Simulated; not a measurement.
# Sr2VBrO2, HSE06: a self-consistent calculation at fixed positions

Program: an electronic-structure code (development build), plane waves with its own PAW datasets. The cell is a known structure type with other elements put in, at an estimated volume. It was generated, and needn't be a real material.

## Input

Lengths are in Å, energies in eV and positions fractional. Keys for the starting density, mixing and convergence are left out.

```yaml
crystal:
  lattice:
    - [2.005978, 3.474452, 0.0]
    - [-2.005978, 3.474452, 0.0]
    - [-2.005978, 1.158147, 9.476361]
  atoms:
    - { symbol: Sr, position: [0.7467, 0.5066, 0.2401] }
    - { symbol: Sr, position: [0.2533, 0.4934, 0.7599] }
    - { symbol: V, position: [0.5, 0.0, 0.5], spin: 2.0 }
    - { symbol: Br, position: [0.0, 0.0, 0.0] }
    - { symbol: O, position: [0.436, 0.128, 0.308] }
    - { symbol: O, position: [0.564, 0.872, 0.692] }
kpoints:
  mp_grid: { grid: [5, 5, 2], shift: [0, 0, 0] }
magnetization:
  spin_polarized: true
scf:
  occupations: { method: fermi_dirac, width: 0.0197 }
hamiltonian:
  pseudopotentials: { kind: paw }
  xc: hse06
basis:
  ecutwfc: 420
```

## Result

- Free energy: -13932.5589 eV per cell, -2322.0931 eV per atom (its zero depends on the PAW datasets)
- Energy extrapolated to zero smearing: -13932.5589 eV per cell
- Valence electrons: 52
- k-points at the start of the run: 18
- Spin: collinear
- Total spin moment of the cell: about 2.0 μB

Electrons near each atom are the smooth valence density's integral over a sphere (radii in Å: Sr 1.40, V 1.40, Br 1.40, O 0.95). The spheres may overlap, only waves up to 11 Å⁻¹ are summed, and the values aren't ionic charges. The spin moments are the program's own, from other spheres that don't overlap.

| Atom | Electrons | Spin moment, μB |
|---|---|---|
| Sr 1 | 8.12 | 0.00 |
| Sr 2 | 8.12 | 0.00 |
| V 3 | 12.67 | 1.42 |
| Br 4 | 6.16 | 0.00 |
| O 5 | 5.78 | -0.05 |
| O 6 | 5.78 | -0.05 |

Long-wave Fourier components of the smooth valence density, as its integral over the cell times exp(-iG·r), in electrons:

| h k l | d, Å | Re | Im |
|---|---|---|---|
| 0 0 1 | 9.476 | -9.03 | 0.00 |
| 0 0 2 | 4.738 | -6.27 | 0.00 |
| 0 1 1 | 3.449 | -14.7 | 0.00 |
| 1 0 0 | 3.449 | -14.7 | 0.00 |
| 1 1 0 | 3.449 | -14.7 | 0.00 |
| 0 1 0 | 3.375 | 8.58 | 0.00 |
| 1 0 -1 | 3.375 | 8.58 | 0.00 |
| 1 1 1 | 3.375 | 8.58 | 0.00 |
| 0 0 3 | 3.159 | 0.97 | 0.00 |
| 0 1 2 | 3.121 | 20.9 | 0.00 |
| 1 0 1 | 3.121 | 20.9 | 0.00 |
| 1 1 -1 | 3.121 | 20.9 | 0.00 |
| 0 1 -1 | 2.965 | -2.32 | 0.00 |
| 1 0 -2 | 2.965 | -2.32 | 0.00 |

This state isn't known to be the ground state. A hybrid can settle in a wrong state on a partly filled d or f shell, so these values are doubtful.
